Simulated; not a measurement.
# DyIn3, PBE: a self-consistent calculation at fixed positions

Program: an electronic-structure code (development build), plane waves with its own PAW datasets. The cell is a known structure type with other elements put in, then strained and with its atoms displaced. It was generated, and needn't be a real material.

## Input

Lengths are in Å, energies in eV and positions fractional. Keys for the starting density, mixing and convergence are left out.

```yaml
crystal:
  lattice:
    - [4.554066, -0.026121, -0.092776]
    - [-0.026121, 4.693569, -0.066272]
    - [-0.092776, -0.066272, 4.657997]
  atoms:
    - { symbol: Dy, position: [0.999292, 0.016528, 0.017778] }
    - { symbol: In, position: [0.993036, 0.513036, 0.533886] }
    - { symbol: In, position: [0.423101, 0.010708, 0.518969] }
    - { symbol: In, position: [0.498762, 0.428482, 0.00897] }
kpoints:
  mp_grid: { grid: [4, 4, 4], shift: [0.0, 0.0, 0.0] }
magnetization:
  spin_polarized: false
scf:
  occupations: { method: fermi_dirac }
  lower_state_search: "off"
hamiltonian:
  pseudopotentials: { kind: paw }
  xc: pbe
basis:
  ecutwfc: 420
```

## Result

- Free energy: -27396.5913 eV per cell, -6849.1478 eV per atom (its zero depends on the PAW datasets)
- Energy extrapolated to zero smearing: -27396.1987 eV per cell
- Valence electrons: 59
- k-points at the start of the run: 36
- Spin: not polarised

Electrons near each atom are the smooth valence density's integral over a sphere (radii in Å: Dy 1.40, In 1.40). The spheres may overlap, only waves up to 11 Å⁻¹ are summed, and the values aren't ionic charges.

| Atom | Electrons |
|---|---|
| Dy 1 | 17.96 |
| In 2 | 11.47 |
| In 3 | 11.53 |
| In 4 | 11.52 |

Long-wave Fourier components of the smooth valence density, as its integral over the cell times exp(-iG·r), in electrons:

| h k l | d, Å | Re | Im |
|---|---|---|---|
| 0 1 0 | 4.692 | 6.92 | -5.94 |
| 0 0 1 | 4.654 | 6.16 | 0.96 |
| 1 0 0 | 4.551 | 7.07 | -4.22 |
| 0 1 -1 | 3.353 | 6.29 | -3.30 |
| 1 0 -1 | 3.322 | 4.04 | 3.58 |
| 1 -1 0 | 3.287 | 5.66 | -7.33 |
| 0 1 1 | 3.258 | 5.32 | -6.84 |
| 1 1 0 | 3.247 | 5.01 | -0.77 |
| 1 0 1 | 3.190 | 4.70 | 3.14 |
| 1 1 -1 | 2.726 | 30.4 | 8.23 |
| 1 -1 -1 | 2.696 | 29.4 | 6.47 |
| 1 -1 1 | 2.673 | 30.3 | -1.03 |
| 1 1 1 | 2.604 | 29.7 | 0.49 |
| 0 2 0 | 2.346 | 25.3 | 0.68 |

This state isn't known to be the ground state.
